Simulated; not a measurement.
# Sc4In4Ag7, PBE: a self-consistent calculation at fixed positions

Program: an electronic-structure code (development build), plane waves with its own PAW datasets. The cell is a crystal's, with a point defect. It was generated, and needn't be a real material.

## Input

Lengths are in Å, energies in eV and positions fractional. Keys for the starting density, mixing and convergence are left out.

```yaml
crystal:
  lattice:
    - [-3.279915, 3.531232, 6.737856]
    - [3.332858, -3.18006, 6.588741]
    - [3.286709, 3.335968, 0.101029]
  atoms:
    - { symbol: Sc, position: [0.260216, 0.270624, 0.003306] }
    - { symbol: Sc, position: [0.249495, 0.744201, 0.475705] }
    - { symbol: Sc, position: [0.753877, 0.26518, 0.48132] }
    - { symbol: Sc, position: [0.733705, 0.783218, 0.008762] }
    - { symbol: In, position: [0.009694, 0.0233, 0.012891] }
    - { symbol: In, position: [0.005967, 0.49379, 0.534303] }
    - { symbol: In, position: [0.494717, 0.996479, 0.489601] }
    - { symbol: In, position: [0.503338, 0.496549, 0.01119] }
    - { symbol: Ag, position: [0.152666, 0.111606, 0.51879] }
    - { symbol: Ag, position: [0.130268, 0.628654, 0.958506] }
    - { symbol: Ag, position: [0.624252, 0.128272, 0.998038] }
    - { symbol: Ag, position: [0.620105, 0.620634, 0.463197] }
    - { symbol: Ag, position: [0.373289, 0.866015, 0.000497] }
    - { symbol: Ag, position: [0.887032, 0.368631, 0.984943] }
    - { symbol: Ag, position: [0.866432, 0.897141, 0.528695] }
kpoints:
  mp_grid: { grid: [3, 3, 4], shift: [0.5, 0.0, 0.0] }
magnetization:
  spin_polarized: false
scf:
  occupations: { method: fermi_dirac }
  lower_state_search: "off"
hamiltonian:
  pseudopotentials: { kind: paw }
  xc: pbe
basis:
  ecutwfc: 420
```

## Result

- Free energy: -84071.5007 eV per cell, -5604.7667 eV per atom (its zero depends on the PAW datasets)
- Energy extrapolated to zero smearing: -84071.3792 eV per cell
- Valence electrons: 229
- k-points at the start of the run: 19
- Spin: not polarised

Electrons near each atom are the smooth valence density's integral over a sphere (radii in Å: Sc 1.40, In 1.40, Ag 1.40). The spheres may overlap, only waves up to 11 Å⁻¹ are summed, and the values aren't ionic charges.

| Atom | Electrons |
|---|---|
| Sc 1 | 9.47 |
| Sc 2 | 9.55 |
| Sc 3 | 9.55 |
| Sc 4 | 9.57 |
| In 5 | 11.62 |
| In 6 | 11.58 |
| In 7 | 11.61 |
| In 8 | 11.59 |
| Ag 9 | 18.24 |
| Ag 10 | 18.22 |
| Ag 11 | 18.24 |
| Ag 12 | 18.23 |
| Ag 13 | 18.23 |
| Ag 14 | 18.27 |
| Ag 15 | 18.17 |

Long-wave Fourier components of the smooth valence density, as its integral over the cell times exp(-iG·r), in electrons:

| h k l | d, Å | Re | Im |
|---|---|---|---|
| 1 0 0 | 7.804 | 8.27 | 7.92 |
| 0 1 0 | 7.578 | 13.9 | 9.37 |
| 1 1 0 | 6.656 | 2.66 | -18.2 |
| 1 -1 0 | 4.709 | -17.0 | 5.31 |
| 0 0 1 | 4.679 | 16.3 | 3.86 |
| 1 0 1 | 4.079 | -5.49 | 1.93 |
| 2 1 0 | 4.063 | -11.8 | 10.7 |
| 0 1 1 | 4.005 | -10.1 | -11.1 |
| 1 2 0 | 3.967 | -10.9 | 11.7 |
| 0 1 -1 | 3.958 | -11.7 | -10.7 |
| 1 0 -1 | 3.950 | -12.4 | -20.8 |
| 1 1 1 | 3.907 | -0.11 | 11.4 |
| 2 0 0 | 3.902 | 1.81 | -15.9 |
| 0 2 0 | 3.789 | 10.1 | -10.2 |

This state isn't known to be the ground state.
